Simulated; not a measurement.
# KF6AsRb2, r2SCAN: a self-consistent calculation at fixed positions

Program: an electronic-structure code (development build), plane waves with its own PAW datasets. The cell is a known structure type with other elements put in, at an estimated volume. It was generated, and needn't be a real material.

## Input

Lengths are in Å, energies in eV and positions fractional. Keys for the starting density, mixing and convergence are left out.

```yaml
crystal:
  lattice:
    - [0.0, 4.500777, 4.500777]
    - [4.500777, 0.0, 4.500777]
    - [4.500777, 4.500777, 0.0]
  atoms:
    - { symbol: K, position: [0.5, 0.5, 0.5] }
    - { symbol: F, position: [0.776, 0.224, 0.224] }
    - { symbol: F, position: [0.224, 0.776, 0.224] }
    - { symbol: F, position: [0.224, 0.776, 0.776] }
    - { symbol: F, position: [0.776, 0.224, 0.776] }
    - { symbol: F, position: [0.224, 0.224, 0.776] }
    - { symbol: F, position: [0.776, 0.776, 0.224] }
    - { symbol: As, position: [0.0, 0.0, 0.0] }
    - { symbol: Rb, position: [0.25, 0.25, 0.25] }
    - { symbol: Rb, position: [0.75, 0.75, 0.75] }
kpoints:
  mp_grid: { grid: [4, 4, 4], shift: [0.0, 0.0, 0.0] }
magnetization:
  spin_polarized: false
scf:
  occupations: { method: fermi_dirac }
  lower_state_search: "off"
hamiltonian:
  pseudopotentials: { kind: paw }
  xc: r2scan
basis:
  ecutwfc: 500
```

## Result

- Free energy: -17830.7365 eV per cell, -1783.0737 eV per atom (its zero depends on the PAW datasets)
- Energy extrapolated to zero smearing: -17830.7365 eV per cell
- Valence electrons: 84
- k-points at the start of the run: 8
- Spin: not polarised

Electrons near each atom are the smooth valence density's integral over a sphere (radii in Å: K 1.40, F 0.96, As 1.40, Rb 1.40). The spheres may overlap, only waves up to 11 Å⁻¹ are summed, and the values aren't ionic charges.

| Atom | Electrons |
|---|---|
| K 1 | 7.96 |
| F 2 | 6.73 |
| F 3 | 6.73 |
| F 4 | 6.73 |
| F 5 | 6.73 |
| F 6 | 6.73 |
| F 7 | 6.73 |
| As 8 | 14.21 |
| Rb 9 | 7.44 |
| Rb 10 | 7.44 |

Long-wave Fourier components of the smooth valence density, as its integral over the cell times exp(-iG·r), in electrons:

| h k l | d, Å | Re | Im |
|---|---|---|---|
| 0 0 1 | 5.197 | 11.8 | 0.00 |
| 0 1 0 | 5.197 | 11.8 | 0.00 |
| 1 0 0 | 5.197 | 11.8 | 0.00 |
| 1 1 1 | 5.197 | 11.8 | 0.00 |
| 0 1 1 | 4.501 | 20.0 | 0.00 |
| 1 0 1 | 4.501 | 20.0 | 0.00 |
| 1 1 0 | 4.501 | 20.0 | 0.00 |
| 0 1 -1 | 3.183 | 14.3 | 0.00 |
| 1 0 -1 | 3.183 | 14.3 | 0.00 |
| 1 1 2 | 3.183 | 14.3 | 0.00 |
| 1 2 1 | 3.183 | 14.3 | 0.00 |
| 1 -1 0 | 3.183 | 14.3 | 0.00 |
| 2 1 1 | 3.183 | 14.3 | 0.00 |
| 1 1 -1 | 2.714 | 3.10 | 0.00 |

This state isn't known to be the ground state.
